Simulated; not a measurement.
# LiPt7, PBEsol: a self-consistent calculation at fixed positions

Program: an electronic-structure code (development build), plane waves with its own PAW datasets. The cell matches entry 1523303 of the Crystallography Open Database, at 0.995 times its volume per atom.

## Input

Lengths are in Å, energies in eV and positions fractional. Keys for the starting density, mixing and convergence are left out.

```yaml
crystal:
  lattice:
    - [0.0, 3.855455, 3.855455]
    - [3.855455, 0.0, 3.855455]
    - [3.855455, 3.855455, 0.0]
  atoms:
    - { symbol: Li, position: [0.5, 0.5, 0.5] }
    - { symbol: Pt, position: [0.0, 0.0, 0.0] }
    - { symbol: Pt, position: [0.5, 0.0, 0.0] }
    - { symbol: Pt, position: [0.5, 0.0, 0.5] }
    - { symbol: Pt, position: [0.0, 0.5, 0.5] }
    - { symbol: Pt, position: [0.0, 0.5, 0.0] }
    - { symbol: Pt, position: [0.5, 0.5, 0.0] }
    - { symbol: Pt, position: [0.0, 0.0, 0.5] }
kpoints:
  mp_grid: { grid: [4, 4, 4], shift: [0.0, 0.0, 0.0] }
magnetization:
  spin_polarized: false
scf:
  occupations: { method: fermi_dirac, width: 0.0375 }
  lower_state_search: "off"
hamiltonian:
  pseudopotentials: { kind: paw }
  xc: pbesol
basis:
  ecutwfc: 420
```

## Result

- Free energy: -86891.6072 eV per cell, -10861.4509 eV per atom (its zero depends on the PAW datasets)
- Energy extrapolated to zero smearing: -86891.5924 eV per cell
- Valence electrons: 129
- k-points at the start of the run: 8
- Spin: not polarised

Electrons near each atom are the smooth valence density's integral over a sphere (radii in Å: Li 1.40, Pt 1.40). The spheres may overlap, only waves up to 11 Å⁻¹ are summed, and the values aren't ionic charges.

| Atom | Electrons |
|---|---|
| Li 1 | 3.25 |
| Pt 2 | 17.20 |
| Pt 3 | 17.15 |
| Pt 4 | 17.15 |
| Pt 5 | 17.15 |
| Pt 6 | 17.15 |
| Pt 7 | 17.15 |
| Pt 8 | 17.15 |

Long-wave Fourier components of the smooth valence density, as its integral over the cell times exp(-iG·r), in electrons:

| h k l | d, Å | Re | Im |
|---|---|---|---|
| 0 1 0 | 4.452 | 11.7 | 0.00 |
| 1 0 0 | 4.452 | 11.7 | 0.00 |
| 1 1 1 | 4.452 | 11.7 | 0.00 |
| 0 0 1 | 4.452 | 11.7 | 0.00 |
| 1 1 0 | 3.856 | -10.9 | 0.00 |
| 0 1 1 | 3.856 | -10.9 | 0.00 |
| 1 0 1 | 3.856 | -10.9 | 0.00 |
| 0 1 -1 | 2.726 | -8.07 | 0.00 |
| 1 0 -1 | 2.726 | -8.07 | 0.00 |
| 1 2 1 | 2.726 | -8.07 | 0.00 |
| 1 -1 0 | 2.726 | -8.07 | 0.00 |
| 2 1 1 | 2.726 | -8.07 | 0.00 |
| 1 1 2 | 2.726 | -8.07 | 0.00 |
| 1 2 0 | 2.325 | 6.47 | 0.00 |

This state isn't known to be the ground state.
